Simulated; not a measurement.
# Mg2Nd2, r2SCAN +U: a self-consistent calculation at fixed positions

Program: an electronic-structure code (development build), plane waves with its own PAW datasets. The cell matches entry 1523334 of the Crystallography Open Database, at 1.035 times its volume per atom.

## Input

Lengths are in Å, energies in eV and positions fractional. Keys for the starting density, mixing and convergence are left out.

```yaml
crystal:
  lattice:
    - [7.80888907, 0.0, 0.0]
    - [0.0, 3.90444454, 0.0]
    - [0.0, 0.0, 3.90444454]
  atoms:
    - { symbol: Mg, position: [0.0, 0.0, 0.0] }
    - { symbol: Mg, position: [0.5, 0.0, 0.0] }
    - { symbol: Nd, position: [0.25, 0.5, 0.5], spin: 3.0 }
    - { symbol: Nd, position: [0.75, 0.5, 0.5], spin: 3.0 }
kpoints:
  mp_grid: { grid: [3, 5, 5], shift: [0.0, 0.5, 0.5] }
magnetization:
  spin_polarized: true
scf:
  occupations: { method: fermi_dirac, width: 0.0665 }
hamiltonian:
  pseudopotentials: { kind: paw }
  xc: r2scan
  hubbard:
    projectors: all-electron-ortho-atomic
    sites: [{ species: Nd, l: f, u_eff: 2.52 }]
basis:
  ecutwfc: 500
```

## Result

- Free energy: -18543.2949 eV per cell, -4635.8237 eV per atom (its zero depends on the PAW datasets)
- Energy extrapolated to zero smearing: -18543.2784 eV per cell
- Valence electrons: 48
- k-points at the start of the run: 38 (the crystal's symmetry wasn't imposed)
- Spin: collinear
- Total spin moment of the cell: about 7.6 μB

Electrons near each atom are the smooth valence density's integral over a sphere (radii in Å: Mg 1.40, Nd 1.40). The spheres may overlap, only waves up to 11 Å⁻¹ are summed, and the values aren't ionic charges. The spin moments are the program's own, from other spheres that don't overlap.

| Atom | Electrons | Spin moment, μB |
|---|---|---|
| Mg 1 | 8.92 | 0.05 |
| Mg 2 | 8.92 | 0.05 |
| Nd 3 | 11.43 | 3.36 |
| Nd 4 | 11.43 | 3.35 |

Long-wave Fourier components of the smooth valence density, as its integral over the cell times exp(-iG·r), in electrons:

| h k l | d, Å | Re | Im |
|---|---|---|---|
| 0 0 1 | 3.904 | -1.17 | 0.00 |
| 0 1 0 | 3.904 | -1.17 | 0.00 |
| 2 0 0 | 3.904 | -1.17 | 0.00 |
| 0 1 1 | 2.761 | 25.1 | 0.00 |
| 0 1 -1 | 2.761 | 25.1 | 0.00 |
| 2 0 1 | 2.761 | 25.1 | 0.00 |
| 2 0 -1 | 2.761 | 25.1 | 0.00 |
| 2 1 0 | 2.761 | 25.1 | 0.00 |
| 2 -1 0 | 2.761 | 25.1 | 0.00 |
| 2 1 1 | 2.254 | 3.83 | 0.00 |
| 2 1 -1 | 2.254 | 3.84 | 0.00 |
| 2 -1 1 | 2.254 | 3.84 | 0.00 |
| 2 -1 -1 | 2.254 | 3.83 | 0.00 |
| 0 0 2 | 1.952 | 17.4 | 0.00 |

This state isn't known to be the ground state. An open f shell has many self-consistent states, and a run often ends in a higher one.
